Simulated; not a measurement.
# Sr2Fe2O4, r2SCAN: a self-consistent calculation at fixed positions

Program: an electronic-structure code (development build), plane waves with its own PAW datasets. The cell is strained, with displaced atoms. It was generated, and needn't be a real material.

## Input

Lengths are in Å, energies in eV and positions fractional. Keys for the starting density, mixing and convergence are left out.

```yaml
crystal:
  lattice:
    - [3.872668, 0.000247, -0.016378]
    - [0.000247, 3.81245, 0.008176]
    - [-0.028518, 0.014236, 6.677014]
  atoms:
    - { symbol: Sr, position: [0.490678, 0.500772, 0.258584] }
    - { symbol: Sr, position: [0.505609, 0.482219, 0.753962] }
    - { symbol: Fe, position: [0.997299, 0.008282, 0.993107] }
    - { symbol: Fe, position: [0.995223, 0.995782, 0.504161] }
    - { symbol: O, position: [0.513973, 0.998168, 0.994864] }
    - { symbol: O, position: [0.500586, 0.985602, 0.495751] }
    - { symbol: O, position: [0.004588, 0.48957, 0.005358] }
    - { symbol: O, position: [0.013563, 0.515432, 0.501507] }
kpoints:
  mp_grid: { grid: [5, 5, 3], shift: [0.0, 0.0, 0.0] }
magnetization:
  spin_polarized: false
scf:
  occupations: { method: tetrahedron }
  lower_state_search: "off"
hamiltonian:
  pseudopotentials: { kind: paw }
  xc: r2scan
basis:
  ecutwfc: 500
```

## Result

- Free energy: -18360.2189 eV per cell, -2295.0274 eV per atom (its zero depends on the PAW datasets)
- Valence electrons: 76
- k-points at the start of the run: 38
- Spin: not polarised

Electrons near each atom are the smooth valence density's integral over a sphere (radii in Å: Sr 1.40, Fe 1.40, O 0.95). The spheres may overlap, only waves up to 11 Å⁻¹ are summed, and the values aren't ionic charges.

| Atom | Electrons |
|---|---|
| Sr 1 | 8.24 |
| Sr 2 | 8.24 |
| Fe 3 | 16.38 |
| Fe 4 | 16.37 |
| O 5 | 5.75 |
| O 6 | 5.76 |
| O 7 | 5.76 |
| O 8 | 5.77 |

Long-wave Fourier components of the smooth valence density, as the integral over the cell of the density times exp(-iG·r), in electrons:

| h k l | d, Å | Re | Im |
|---|---|---|---|
| 0 0 1 | 6.677 | -0.25 | 0.93 |
| 1 0 0 | 3.873 | 13.5 | 0.35 |
| 0 1 0 | 3.812 | 13.6 | -0.29 |
| 1 0 -1 | 3.362 | 0.71 | -0.15 |
| 0 0 2 | 3.338 | 32.5 | 1.40 |
| 1 0 1 | 3.338 | -0.35 | 1.24 |
| 0 1 1 | 3.317 | 0.76 | -1.10 |
| 0 1 -1 | 3.305 | -0.49 | -3.13 |
| 1 1 0 | 2.717 | 13.0 | 1.34 |
| 1 -1 0 | 2.717 | 12.9 | 1.63 |
| 1 0 -2 | 2.539 | 27.7 | 1.52 |
| 1 -1 -1 | 2.524 | -0.86 | 0.33 |
| 1 1 -1 | 2.519 | -0.05 | -1.96 |
| 1 0 2 | 2.518 | 27.4 | -0.56 |

This state isn't known to be the ground state. Spin polarisation was switched off, and a magnetic state may lie much lower.
